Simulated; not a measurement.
# Al2HgS4, PBEsol: a self-consistent calculation at fixed positions

Program: an electronic-structure code (development build), plane waves with its own PAW datasets. The cell is strained, with displaced atoms. It was generated, and needn't be a real material.

## Input

Lengths are in Å, energies in eV and positions fractional. Keys for the starting density, mixing and convergence are left out.

```yaml
crystal:
  lattice:
    - [-0.005239, 5.586262, 0.166309]
    - [5.335727, -0.005239, -0.092649]
    - [2.751849, 2.635051, -5.010481]
  atoms:
    - { symbol: Al, position: [0.508791, 0.495577, 0.006355] }
    - { symbol: Hg, position: [0.980718, 0.00567, 0.988029] }
    - { symbol: Al, position: [0.755205, 0.242306, 0.499396] }
    - { symbol: S, position: [0.393583, 0.413781, 0.714945] }
    - { symbol: S, position: [0.596179, 0.145974, 0.26366] }
    - { symbol: S, position: [0.895981, 0.859244, 0.715566] }
    - { symbol: S, position: [0.149576, 0.590968, 0.264501] }
kpoints:
  mp_grid: { grid: [4, 4, 4], shift: [0.5, 0.5, 0.5] }
magnetization:
  spin_polarized: false
scf:
  occupations: { method: cold, width: 0.0391 }
  lower_state_search: "off"
hamiltonian:
  pseudopotentials: { kind: paw }
  xc: pbesol
basis:
  ecutwfc: 420
```

## Result

- Free energy: -18261.8976 eV per cell, -2608.8425 eV per atom (its zero depends on the PAW datasets)
- Energy extrapolated to zero smearing: -18261.8976 eV per cell
- Valence electrons: 50
- k-points at the start of the run: 32
- Spin: not polarised

Electrons near each atom are the smooth valence density's integral over a sphere (radii in Å: Al 1.40, Hg 1.40, S 1.32). The spheres may overlap, only waves up to 11 Å⁻¹ are summed, and the values aren't ionic charges.

| Atom | Electrons |
|---|---|
| Al 1 | 2.61 |
| Hg 2 | 18.68 |
| Al 3 | 2.40 |
| S 4 | 5.33 |
| S 5 | 5.55 |
| S 6 | 5.47 |
| S 7 | 5.40 |

Long-wave Fourier components of the smooth valence density, as its integral over the cell times exp(-iG·r), in electrons:

| h k l | d, Å | Re | Im |
|---|---|---|---|
| 0 0 1 | 5.038 | 13.8 | 0.97 |
| 1 0 0 | 5.011 | 13.9 | 2.43 |
| 0 1 1 | 4.782 | 12.9 | 1.99 |
| 1 0 1 | 4.760 | 13.5 | 3.07 |
| 0 1 0 | 4.648 | 12.8 | -1.99 |
| 1 -1 0 | 3.856 | 14.8 | 2.11 |
| 1 1 1 | 3.854 | 14.6 | 1.88 |
| 1 -1 -1 | 3.166 | 12.9 | -10.0 |
| 1 1 0 | 3.087 | 14.5 | 12.0 |
| 1 1 2 | 3.037 | 13.8 | -7.62 |
| 1 -1 1 | 2.968 | 12.6 | 12.6 |
| 1 0 -1 | 2.958 | 12.5 | -0.30 |
| 0 1 2 | 2.887 | 13.0 | 1.31 |
| 1 0 2 | 2.804 | 11.7 | 3.91 |

This state isn't known to be the ground state.
